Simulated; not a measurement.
# AsMnF6, r2SCAN: a self-consistent calculation at fixed positions

Program: an electronic-structure code (development build), plane waves with its own PAW datasets. The cell is a known structure type with other elements put in, then strained and with its atoms displaced. It was generated, and needn't be a real material.

## Input

Lengths are in Å, energies in eV and positions fractional. Keys for the starting density, mixing and convergence are left out.

```yaml
crystal:
  lattice:
    - [2.700907, 4.676309, -0.008403]
    - [-2.673004, 4.660199, -0.010516]
    - [-0.007461, -3.121683, 4.700265]
  atoms:
    - { symbol: As, position: [0.98116, 0.022464, 0.000577] }
    - { symbol: Mn, position: [0.480903, 0.537663, 0.522129] }
    - { symbol: F, position: [0.399657, 0.907309, 0.301509] }
    - { symbol: F, position: [0.993692, 0.449791, 0.265314] }
    - { symbol: F, position: [0.869844, 0.983607, 0.260982] }
    - { symbol: F, position: [0.60652, 0.24017, 0.816846] }
    - { symbol: F, position: [0.02184, 0.59449, 0.746386] }
    - { symbol: F, position: [0.171813, 0.961344, 0.709487] }
kpoints:
  mp_grid: { grid: [4, 4, 4], shift: [0.0, 0.5, 0.0] }
magnetization:
  spin_polarized: false
scf:
  occupations: { method: fermi_dirac, width: 0.0306 }
  lower_state_search: "off"
hamiltonian:
  pseudopotentials: { kind: paw }
  xc: r2scan
basis:
  ecutwfc: 500
```

## Result

- Free energy: -13619.6745 eV per cell, -1702.4593 eV per atom (its zero depends on the PAW datasets)
- Energy extrapolated to zero smearing: -13619.6588 eV per cell
- Valence electrons: 72
- k-points at the start of the run: 32
- Spin: not polarised

Electrons near each atom are the smooth valence density's integral over a sphere (radii in Å: As 1.40, Mn 1.40, F 0.96). The spheres may overlap, only waves up to 11 Å⁻¹ are summed, and the values aren't ionic charges.

| Atom | Electrons |
|---|---|
| As 1 | 14.29 |
| Mn 2 | 13.43 |
| F 3 | 6.63 |
| F 4 | 6.63 |
| F 5 | 6.65 |
| F 6 | 6.71 |
| F 7 | 6.63 |
| F 8 | 6.63 |

Long-wave Fourier components of the smooth valence density, as its integral over the cell times exp(-iG·r), in electrons:

| h k l | d, Å | Re | Im |
|---|---|---|---|
| 0 0 1 | 4.694 | -2.43 | 1.20 |
| 1 1 -1 | 4.436 | 8.36 | -2.46 |
| 1 0 0 | 4.431 | 9.49 | -1.57 |
| 0 1 0 | 4.408 | 6.70 | 2.19 |
| 1 0 -1 | 3.894 | 16.2 | 9.14 |
| 1 1 0 | 3.884 | 21.3 | -0.14 |
| 0 1 -1 | 3.882 | 17.1 | -2.40 |
| 1 1 -2 | 2.816 | 23.3 | 0.99 |
| 1 0 1 | 2.809 | 20.7 | 3.19 |
| 0 1 1 | 2.802 | 18.3 | -11.8 |
| 2 1 -1 | 2.700 | 8.28 | 3.70 |
| 1 -1 0 | 2.687 | 4.88 | -0.82 |
| 1 2 -1 | 2.686 | 5.26 | -4.37 |
| 1 0 -2 | 2.413 | -5.86 | 3.51 |

This state isn't known to be the ground state.
